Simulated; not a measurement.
# P4Nb4Zr4, r2SCAN: a self-consistent calculation at fixed positions

Program: an electronic-structure code (development build), plane waves with its own PAW datasets. The cell is strained, with displaced atoms. It was generated, and needn't be a real material.

## Input

Lengths are in Å, energies in eV and positions fractional. Keys for the starting density, mixing and convergence are left out.

```yaml
crystal:
  lattice:
    - [6.940644, 0.072865, -0.057159]
    - [0.037782, 3.55922, 0.005728]
    - [-0.069202, 0.013374, 8.409158]
  atoms:
    - { symbol: P, position: [0.244953, 0.227773, 0.631707] }
    - { symbol: P, position: [0.25887, 0.732998, 0.14525] }
    - { symbol: P, position: [0.7879, 0.280384, 0.842562] }
    - { symbol: P, position: [0.708089, 0.735231, 0.378654] }
    - { symbol: Nb, position: [0.144256, 0.232181, 0.928443] }
    - { symbol: Nb, position: [0.375163, 0.843098, 0.442434] }
    - { symbol: Nb, position: [0.67593, 0.287568, 0.568319] }
    - { symbol: Nb, position: [0.863093, 0.798491, 0.038648] }
    - { symbol: Zr, position: [0.039033, 0.248166, 0.352884] }
    - { symbol: Zr, position: [0.492997, 0.751696, 0.833304] }
    - { symbol: Zr, position: [0.529626, 0.334006, 0.179913] }
    - { symbol: Zr, position: [0.970717, 0.740135, 0.654341] }
kpoints:
  mp_grid: { grid: [3, 5, 2], shift: [0.0, 0.5, 0.5] }
magnetization:
  spin_polarized: false
scf:
  occupations: { method: fermi_dirac }
  lower_state_search: "off"
hamiltonian:
  pseudopotentials: { kind: paw }
  xc: r2scan
basis:
  ecutwfc: 500
```

## Result

- Free energy: -38081.6432 eV per cell, -3173.4703 eV per atom (its zero depends on the PAW datasets)
- Energy extrapolated to zero smearing: -38081.5583 eV per cell
- Valence electrons: 120
- k-points at the start of the run: 15
- Spin: not polarised

Electrons near each atom are the smooth valence density's integral over a sphere (radii in Å: P 1.39, Nb 1.40, Zr 1.40). The spheres may overlap, only waves up to 11 Å⁻¹ are summed, and the values aren't ionic charges.

| Atom | Electrons |
|---|---|
| P 1 | 5.07 |
| P 2 | 4.93 |
| P 3 | 5.25 |
| P 4 | 5.22 |
| Nb 5 | 11.47 |
| Nb 6 | 11.71 |
| Nb 7 | 11.84 |
| Nb 8 | 11.47 |
| Zr 9 | 10.05 |
| Zr 10 | 10.03 |
| Zr 11 | 10.23 |
| Zr 12 | 10.32 |

Long-wave Fourier components of the smooth valence density, as its integral over the cell times exp(-iG·r), in electrons:

| h k l | d, Å | Re | Im |
|---|---|---|---|
| 0 0 1 | 8.408 | -3.37 | 3.33 |
| 1 0 0 | 6.939 | 0.78 | 2.41 |
| 1 0 -1 | 5.396 | 8.31 | -4.84 |
| 1 0 1 | 5.309 | 2.11 | 3.35 |
| 0 0 2 | 4.204 | 10.4 | 2.87 |
| 1 0 -2 | 3.622 | -7.48 | 1.60 |
| 1 0 2 | 3.570 | 16.4 | 0.95 |
| 0 1 0 | 3.559 | 1.41 | -0.47 |
| 2 0 0 | 3.469 | 9.31 | -0.96 |
| 0 1 1 | 3.281 | -5.70 | 2.70 |
| 0 1 -1 | 3.273 | 3.78 | 1.66 |
| 2 0 -1 | 3.226 | -0.98 | 2.45 |
| 1 1 0 | 3.194 | 0.89 | -7.91 |
| 2 0 1 | 3.189 | 2.50 | -1.54 |

This state isn't known to be the ground state.
